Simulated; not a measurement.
# N2Ni2, PBE: a self-consistent calculation at fixed positions

Program: an electronic-structure code (development build), plane waves with its own PAW datasets. The cell is a known structure type with other elements put in, at an estimated volume. It was generated, and needn't be a real material.

## Input

Lengths are in Å, energies in eV and positions fractional. Keys for the starting density, mixing and convergence are left out.

```yaml
crystal:
  lattice:
    - [2.9220114, 0.0, 0.0]
    - [0.0, 2.9220114, 0.0]
    - [0.0, 0.0, 5.1377093]
  atoms:
    - { symbol: "N", position: [0.0, 0.0, 0.25] }
    - { symbol: "N", position: [0.0, 0.0, 0.75] }
    - { symbol: Ni, position: [0.5, 0.0, 0.0], spin: 2, spin_axis: [1.0, 0.0, 0.0] }
    - { symbol: Ni, position: [0.0, 0.5, 0.5], spin: 2, spin_axis: [1.0, 0.0, 0.0] }
kpoints:
  mp_grid: { grid: [6, 6, 4], shift: [0.0, 0.0, 0.0] }
magnetization:
  noncollinear: true
  spin_orbit: false
  spin_spiral: { q: [0.0, 0.0, 0.0] }
scf:
  occupations: { method: fermi_dirac }
hamiltonian:
  pseudopotentials: { kind: paw }
  xc: pbe
basis:
  ecutwfc: 420
```

## Result

- Free energy: -12445.1437 eV per cell, -3111.2859 eV per atom (its zero depends on the PAW datasets)
- Energy extrapolated to zero smearing: -12445.0618 eV per cell
- Valence electrons: 46
- k-points at the start of the run: 30
- Spin: spinor wavefunctions, with every site's spin moment under 0.01 μB

Electrons near each atom are the smooth valence density's integral over a sphere (radii in Å: N 1.02, Ni 1.38). The spheres may overlap, only waves up to 11 Å⁻¹ are summed, and the values aren't ionic charges.

| Atom | Electrons |
|---|---|
| N 1 | 4.77 |
| N 2 | 4.77 |
| Ni 3 | 18.13 |
| Ni 4 | 18.13 |

Long-wave Fourier components of the smooth valence density, as its integral over the cell times exp(-iG·r), in electrons:

| h k l | d, Å | Re | Im |
|---|---|---|---|
| 0 1 0 | 2.922 | 6.50 | 0.00 |
| 1 0 0 | 2.922 | 6.50 | 0.00 |
| 0 0 2 | 2.569 | 19.1 | 0.00 |
| 0 1 1 | 2.540 | 24.7 | 0.00 |
| 0 1 -1 | 2.540 | 24.7 | 0.00 |
| 1 0 1 | 2.540 | -24.7 | 0.00 |
| 1 0 -1 | 2.540 | -24.7 | 0.00 |
| 1 1 0 | 2.066 | -17.2 | 0.00 |
| 1 -1 0 | 2.066 | -17.2 | 0.00 |
| 0 1 2 | 1.929 | -3.74 | 0.00 |
| 0 1 -2 | 1.929 | -3.74 | 0.00 |
| 1 0 2 | 1.929 | -3.74 | 0.00 |
| 1 0 -2 | 1.929 | -3.74 | 0.00 |
| 1 1 2 | 1.610 | -19.5 | 0.00 |

This state isn't known to be the ground state.
